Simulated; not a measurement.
# Na4Li2Cl10, a composed functional: a self-consistent calculation at fixed positions

Program: an electronic-structure code (development build), plane waves with its own PAW datasets. The cell is a known structure type with other elements put in, at an estimated volume, with no exact symmetry. It was generated, and needn't be a real material.

## Input

Lengths are in Å, energies in eV and positions fractional. Keys for the starting density, mixing and convergence are left out.

```yaml
crystal:
  lattice:
    - [7.51484279, 0.15580218, 0.04647129]
    - [0.16991586, 6.51231558, -0.10184656]
    - [-0.03722113, -0.15641773, 8.44543981]
  atoms:
    - { symbol: Na, position: [0.486471, 0.020853, 0.18578] }
    - { symbol: Na, position: [0.03103, 0.5077, 0.464889] }
    - { symbol: Na, position: [0.548135, 0.008678, 0.701493] }
    - { symbol: Na, position: [0.885719, 0.541793, 0.917741] }
    - { symbol: Li, position: [0.340111, 0.571219, 0.884061] }
    - { symbol: Li, position: [0.079809, 0.028023, 0.822591] }
    - { symbol: Cl, position: [0.537571, 0.50657, 0.463628] }
    - { symbol: Cl, position: [0.00728, 0.967743, 0.177696] }
    - { symbol: Cl, position: [0.159932, 0.717418, 0.71289] }
    - { symbol: Cl, position: [0.900681, 0.233579, 0.689957] }
    - { symbol: Cl, position: [0.682201, 0.74921, 0.445251] }
    - { symbol: Cl, position: [0.346568, 0.187731, 0.440554] }
    - { symbol: Cl, position: [0.166848, 0.665729, 0.161261] }
    - { symbol: Cl, position: [0.84954, 0.249821, 0.159134] }
    - { symbol: Cl, position: [0.331472, 0.25731, 0.926089] }
    - { symbol: Cl, position: [0.599997, 0.772299, 0.949124] }
kpoints:
  mp_grid: { grid: [3, 3, 2], shift: [0.0, 0.0, 0.5] }
magnetization:
  spin_polarized: false
scf:
  occupations: { method: gaussian, width: 0.0221 }
  lower_state_search: "off"
hamiltonian:
  pseudopotentials: { kind: paw }
  xc: { exchange: rpbe, correlation: lda }
basis:
  ecutwfc: 420
```

## Result

- Free energy: -17455.2384 eV per cell, -1090.9524 eV per atom (its zero depends on the PAW datasets)
- Energy extrapolated to zero smearing: -17455.2384 eV per cell
- Valence electrons: 112
- k-points at the start of the run: 9
- Spin: not polarised

Electrons near each atom are the smooth valence density's integral over a sphere (radii in Å: Na 1.40, Li 1.40, Cl 1.28). The spheres may overlap, only waves up to 11 Å⁻¹ are summed, and the values aren't ionic charges.

| Atom | Electrons |
|---|---|
| Na 1 | 8.22 |
| Na 2 | 8.16 |
| Na 3 | 8.19 |
| Na 4 | 8.23 |
| Li 5 | 3.15 |
| Li 6 | 2.85 |
| Cl 7 | 6.32 |
| Cl 8 | 6.25 |
| Cl 9 | 6.33 |
| Cl 10 | 6.29 |
| Cl 11 | 6.38 |
| Cl 12 | 6.23 |
| Cl 13 | 6.24 |
| Cl 14 | 6.26 |
| Cl 15 | 6.31 |
| Cl 16 | 6.31 |

Long-wave Fourier components of the smooth valence density, as its integral over the cell times exp(-iG·r), in electrons:

| h k l | d, Å | Re | Im |
|---|---|---|---|
| 0 0 1 | 8.442 | 2.57 | 1.55 |
| 1 0 0 | 7.508 | 0.16 | -0.10 |
| 0 1 0 | 6.504 | -0.51 | 2.28 |
| 1 0 1 | 5.619 | 2.81 | -0.34 |
| 1 0 -1 | 5.602 | 4.49 | -0.23 |
| 0 1 -1 | 5.240 | 6.61 | 5.78 |
| 0 1 1 | 5.069 | 5.14 | -1.16 |
| 1 1 0 | 5.034 | -19.3 | -0.20 |
| 1 -1 0 | 4.806 | -16.4 | 0.21 |
| 1 1 -1 | 4.371 | 1.26 | 0.70 |
| 1 1 1 | 4.278 | 4.60 | -4.86 |
| 1 -1 1 | 4.227 | -5.04 | -4.26 |
| 0 0 2 | 4.221 | 1.67 | 0.95 |
| 1 -1 -1 | 4.129 | 1.42 | 1.82 |

This state isn't known to be the ground state.
